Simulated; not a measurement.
# Y2Cl2Mo2O8, r2SCAN: a self-consistent calculation at fixed positions

Program: an electronic-structure code (development build), plane waves with its own PAW datasets. The cell matches entry 4304780 of the Crystallography Open Database, at 0.970 times its volume per atom.

## Input

Lengths are in Å, energies in eV and positions fractional. Keys for the starting density, mixing and convergence are left out.

```yaml
crystal:
  lattice:
    - [5.04439207, 3.5674884, 0.0]
    - [5.04439207, -3.5674884, 0.0]
    - [1.98732276, 0.0, -6.4478639]
  atoms:
    - { symbol: "Y", position: [0.22105, 0.22105, 0.88962] }
    - { symbol: "Y", position: [0.77895, 0.77895, 0.11038] }
    - { symbol: Cl, position: [0.00979, 0.00979, 0.23778] }
    - { symbol: Cl, position: [0.99021, 0.99021, 0.76222] }
    - { symbol: Mo, position: [0.36315, 0.36315, 0.2692] }
    - { symbol: Mo, position: [0.63685, 0.63685, 0.7308] }
    - { symbol: O, position: [0.2958, 0.2958, 0.5338] }
    - { symbol: O, position: [0.7042, 0.7042, 0.4662] }
    - { symbol: O, position: [0.4583, 0.4583, 0.797] }
    - { symbol: O, position: [0.5417, 0.5417, 0.203] }
    - { symbol: O, position: [0.50958, 0.88778, 0.8468] }
    - { symbol: O, position: [0.11222, 0.49042, 0.1532] }
    - { symbol: O, position: [0.49042, 0.11222, 0.1532] }
    - { symbol: O, position: [0.88778, 0.50958, 0.8468] }
kpoints:
  mp_grid: { grid: [3, 3, 3], shift: [0.0, 0.0, 0.0] }
magnetization:
  spin_polarized: false
scf:
  occupations: { method: fermi_dirac, width: 0.0859 }
  lower_state_search: "off"
hamiltonian:
  pseudopotentials: { kind: paw }
  xc: r2scan
basis:
  ecutwfc: 500
```

## Result

- Free energy: -24387.7366 eV per cell, -1741.9812 eV per atom (its zero depends on the PAW datasets)
- Energy extrapolated to zero smearing: -24387.7366 eV per cell
- Valence electrons: 112
- k-points at the start of the run: 10
- Spin: not polarised

Electrons near each atom are the smooth valence density's integral over a sphere (radii in Å: Y 1.40, Cl 1.28, Mo 1.40, O 0.95). The spheres may overlap, only waves up to 11 Å⁻¹ are summed, and the values aren't ionic charges.

| Atom | Electrons |
|---|---|
| Y 1 | 8.86 |
| Y 2 | 8.86 |
| Cl 3 | 6.29 |
| Cl 4 | 6.29 |
| Mo 5 | 14.71 |
| Mo 6 | 14.71 |
| O 7 | 5.83 |
| O 8 | 5.83 |
| O 9 | 5.83 |
| O 10 | 5.83 |
| O 11 | 5.84 |
| O 12 | 5.84 |
| O 13 | 5.84 |
| O 14 | 5.84 |

Long-wave Fourier components of the smooth valence density, as its integral over the cell times exp(-iG·r), in electrons:

| h k l | d, Å | Re | Im |
|---|---|---|---|
| 0 0 1 | 6.448 | 16.9 | 0.00 |
| 0 1 0 | 5.735 | -16.6 | 0.00 |
| 1 0 0 | 5.735 | -16.6 | 0.00 |
| 1 1 0 | 4.821 | -23.6 | 0.00 |
| 0 1 1 | 4.715 | -5.04 | 0.00 |
| 1 0 1 | 4.715 | -5.04 | 0.00 |
| 1 1 1 | 4.558 | 18.4 | 0.00 |
| 0 1 -1 | 3.955 | 10.2 | 0.00 |
| 1 0 -1 | 3.955 | 10.2 | 0.00 |
| 1 -1 0 | 3.567 | 43.9 | 0.00 |
| 1 1 -1 | 3.409 | -27.8 | 0.00 |
| 0 0 2 | 3.224 | -26.8 | 0.00 |
| 1 1 2 | 3.141 | -5.54 | 0.00 |
| 1 -1 1 | 3.122 | -6.84 | 0.00 |

This state isn't known to be the ground state.
